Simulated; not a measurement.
# Sm3NIn, a composed functional: a self-consistent calculation at fixed positions

Program: an electronic-structure code (development build), plane waves with its own PAW datasets. The cell is strained, with displaced atoms. It was generated, and needn't be a real material.

## Input

Lengths are in Å, energies in eV and positions fractional. Keys for the starting density, mixing and convergence are left out.

```yaml
crystal:
  lattice:
    - [4.997376, -0.124369, -0.069036]
    - [-0.124369, 4.995557, 0.061916]
    - [-0.069036, 0.061916, 5.111376]
  atoms:
    - { symbol: Sm, position: [0.51284, 0.487807, 0.003437], spin: 5.0 }
    - { symbol: Sm, position: [0.957899, 0.514806, 0.495384], spin: 5.0 }
    - { symbol: Sm, position: [0.53615, 0.993552, 0.503432], spin: 5.0 }
    - { symbol: "N", position: [0.510849, 0.469342, 0.507023] }
    - { symbol: In, position: [0.958905, 0.004566, 0.029109] }
kpoints:
  mp_grid: { grid: [2, 2, 2], shift: [0, 0, 0] }
magnetization:
  spin_polarized: true
scf:
  occupations: { method: fermi_dirac, width: 0.0782 }
hamiltonian:
  pseudopotentials: { kind: paw }
  xc:
    exchange: pbe
    correlation: pbe
    exx: { coeff: 0.289, omega: 0.169 }
basis:
  ecutwfc: 420
```

## Result

The hybrid ran on the mesh above. Its density was then corrected to a 4×4×4 mesh, by adding the change that a PBE run showed between the two meshes.

- Free energy: -30729.7068 eV per cell, -6145.9414 eV per atom (its zero depends on the PAW datasets)
- Energy extrapolated to zero smearing: -30729.6996 eV per cell
- Valence electrons: 66
- k-points at the start of the run: 8
- Spin: collinear
- Total spin moment of the cell: about 15.9 μB

Electrons near each atom are the smooth valence density's integral over a sphere (radii in Å: Sm 1.40, N 1.02, In 1.40). The spheres may overlap, only waves up to 11 Å⁻¹ are summed, and the values aren't ionic charges. The spin moments are the program's own, from other spheres that don't overlap.

| Atom | Electrons | Spin moment, μB |
|---|---|---|
| Sm 1 | 13.66 | 5.34 |
| Sm 2 | 13.68 | 5.02 |
| Sm 3 | 13.62 | 5.06 |
| N 4 | 4.86 | -0.19 |
| In 5 | 11.52 | -0.09 |

Long-wave Fourier components of the smooth valence density, as the integral over the cell of the density times exp(-iG·r), in electrons:

| h k l | d, Å | Re | Im |
|---|---|---|---|
| 0 0 1 | 5.109 | -6.38 | -2.13 |
| 1 0 0 | 4.991 | -6.62 | 10.1 |
| 0 1 0 | 4.990 | -6.11 | -0.46 |
| 1 -1 0 | 3.619 | 3.27 | -1.02 |
| 1 0 -1 | 3.618 | 1.94 | -0.13 |
| 0 1 1 | 3.612 | 2.49 | -2.61 |
| 0 1 -1 | 3.529 | 2.43 | -0.47 |
| 1 0 1 | 3.524 | 2.80 | -4.04 |
| 1 1 0 | 3.445 | 2.84 | 2.47 |
| 1 -1 -1 | 3.005 | 28.3 | 3.75 |
| 1 -1 1 | 2.904 | 27.8 | 1.08 |
| 1 1 -1 | 2.859 | 27.6 | 2.28 |
| 1 1 1 | 2.854 | 27.9 | -0.19 |
| 0 0 2 | 2.554 | 30.7 | -2.74 |

This state isn't known to be the ground state. The atoms' spin moments are those before the correction to the finer mesh. A hybrid can settle in a wrong state on a partly filled d or f shell, so these values are doubtful.
